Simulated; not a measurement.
# Sc2Fe2O6, a composed functional: a self-consistent calculation at fixed positions

Program: an electronic-structure code (development build), plane waves with its own PAW datasets. The cell is strained, with displaced atoms. It was generated, and needn't be a real material. It carries a charge of -2 e.

## Input

Lengths are in Å, energies in eV and positions fractional. Keys for the starting density, mixing and convergence are left out.

```yaml
crystal:
  lattice:
    - [2.436503, 4.543497, 0.154852]
    - [-2.553433, 4.611007, -0.086572]
    - [0.254786, -3.016259, 4.750923]
  atoms:
    - { symbol: Sc, position: [0.194171, 0.213606, 0.635431] }
    - { symbol: Sc, position: [0.704234, 0.718132, 0.125914] }
    - { symbol: Fe, position: [0.991992, 0.998735, 0.995497] }
    - { symbol: Fe, position: [0.493724, 0.506817, 0.497494] }
    - { symbol: O, position: [0.117941, 0.404211, 0.310397] }
    - { symbol: O, position: [0.790932, 0.118117, 0.309052] }
    - { symbol: O, position: [0.396744, 0.793533, 0.308048] }
    - { symbol: O, position: [0.295306, 0.905789, 0.82332] }
    - { symbol: O, position: [0.907483, 0.614062, 0.814131] }
    - { symbol: O, position: [0.615482, 0.293607, 0.809079] }
kpoints:
  mp_grid: { grid: [4, 4, 4], shift: [0.0, 0.5, 0.0] }
magnetization:
  spin_polarized: false
scf:
  occupations: { method: fermi_dirac, width: 0.0229 }
  lower_state_search: "off"
hamiltonian:
  pseudopotentials: { kind: paw }
  xc:
    exchange: { pbe: { weight: 1.0, kappa: 0.991, mu: 0.2279 } }
    correlation: pbesol
total_charge: -2
basis:
  ecutwfc: 420
```

## Result

- Free energy: -16671.2386 eV per cell, -1667.1239 eV per atom (its zero depends on the PAW datasets)
- Energy extrapolated to zero smearing: -16671.2386 eV per cell
- Valence electrons: 92
- k-points at the start of the run: 32
- Spin: not polarised

Electrons near each atom are the smooth valence density's integral over a sphere (radii in Å: Sc 1.40, Fe 1.40, O 0.95). The spheres may overlap, only waves up to 11 Å⁻¹ are summed, and the values aren't ionic charges.

| Atom | Electrons |
|---|---|
| Sc 1 | 10.47 |
| Sc 2 | 10.33 |
| Fe 3 | 16.36 |
| Fe 4 | 16.36 |
| O 5 | 5.73 |
| O 6 | 5.82 |
| O 7 | 5.79 |
| O 8 | 5.81 |
| O 9 | 5.86 |
| O 10 | 5.74 |

Long-wave Fourier components of the smooth valence density, as the integral over the cell of the density times exp(-iG·r), in electrons:

| h k l | d, Å | Re | Im |
|---|---|---|---|
| 0 0 1 | 4.757 | 0.95 | 0.25 |
| 1 1 -1 | 4.336 | -1.19 | 0.76 |
| 1 0 0 | 4.241 | 0.47 | -0.03 |
| 0 1 0 | 4.135 | 0.15 | 0.58 |
| 0 1 -1 | 3.891 | 14.6 | 10.0 |
| 1 1 0 | 3.881 | 14.6 | -9.73 |
| 1 0 -1 | 3.557 | 13.8 | 9.08 |
| 1 0 1 | 2.880 | 25.1 | 11.4 |
| 1 1 -2 | 2.791 | 25.4 | -9.96 |
| 0 1 1 | 2.680 | 25.6 | 9.12 |
| 1 2 -1 | 2.632 | 20.8 | -0.10 |
| 2 1 -1 | 2.569 | 20.2 | 2.30 |
| 1 -1 0 | 2.486 | 19.3 | 2.21 |
| 0 1 -2 | 2.485 | 0.36 | 1.27 |

This state isn't known to be the ground state. Spin polarisation was switched off, and a magnetic state may lie much lower.
